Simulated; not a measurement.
# Li2Nb2F4, LDA: a self-consistent calculation at fixed positions

Program: an electronic-structure code (development build), plane waves with its own PAW datasets. The cell is a known structure type with other elements put in, at an estimated volume. It was generated, and needn't be a real material.

## Input

Lengths are in Å, energies in eV and positions fractional. Keys for the starting density, mixing and convergence are left out.

```yaml
crystal:
  lattice:
    - [1.52385985, 2.63940179, 0.0]
    - [-1.52385985, 2.63940179, 0.0]
    - [0.0, 0.0, 10.91273213]
  atoms:
    - { symbol: Li, position: [0.0, 0.0, 0.0] }
    - { symbol: Li, position: [0.0, 0.0, 0.5] }
    - { symbol: Nb, position: [0.3333, 0.3334, 0.75] }
    - { symbol: Nb, position: [0.6666, 0.6667, 0.25] }
    - { symbol: F, position: [0.3333, 0.3334, 0.1285] }
    - { symbol: F, position: [0.6666, 0.6667, 0.6285] }
    - { symbol: F, position: [0.3333, 0.3334, 0.3715] }
    - { symbol: F, position: [0.6667, 0.6667, 0.8715] }
kpoints:
  mp_grid: { grid: [7, 7, 2], shift: [0.0, 0.0, 0.5] }
magnetization:
  spin_polarized: false
scf:
  occupations: { method: fermi_dirac }
  lower_state_search: "off"
hamiltonian:
  pseudopotentials: { kind: paw }
  xc: lda
basis:
  ecutwfc: 420
```

## Result

- Free energy: -12463.1232 eV per cell, -1557.8904 eV per atom (its zero depends on the PAW datasets)
- Energy extrapolated to zero smearing: -12462.9764 eV per cell
- Valence electrons: 60
- k-points at the start of the run: 49
- Spin: not polarised

Electrons near each atom are the smooth valence density's integral over a sphere (radii in Å: Li 1.40, Nb 1.40, F 0.96). The spheres may overlap, only waves up to 11 Å⁻¹ are summed, and the values aren't ionic charges.

| Atom | Electrons |
|---|---|
| Li 1 | 2.82 |
| Li 2 | 2.82 |
| Nb 3 | 11.59 |
| Nb 4 | 11.59 |
| F 5 | 6.74 |
| F 6 | 6.74 |
| F 7 | 6.74 |
| F 8 | 6.74 |

Long-wave Fourier components of the smooth valence density, as its integral over the cell times exp(-iG·r), in electrons:

| h k l | d, Å | Re | Im |
|---|---|---|---|
| 0 0 2 | 5.456 | -17.2 | 0.00 |
| 0 0 4 | 2.728 | -4.32 | 0.00 |
| 0 1 0 | 2.639 | -12.2 | 0.00 |
| 1 0 0 | 2.639 | -12.2 | 0.00 |
| 1 1 0 | 2.639 | -12.2 | 0.00 |
| 0 1 1 | 2.565 | -2.47 | 0.00 |
| 0 1 -1 | 2.565 | 2.47 | 0.00 |
| 1 0 1 | 2.565 | -2.47 | 0.00 |
| 1 0 -1 | 2.565 | 2.48 | 0.00 |
| 1 1 1 | 2.565 | 2.47 | 0.00 |
| 1 1 -1 | 2.565 | -2.47 | 0.00 |
| 0 1 2 | 2.376 | 8.46 | 0.00 |
| 0 1 -2 | 2.376 | 8.46 | 0.00 |
| 1 0 2 | 2.376 | 8.46 | 0.00 |

This state isn't known to be the ground state.
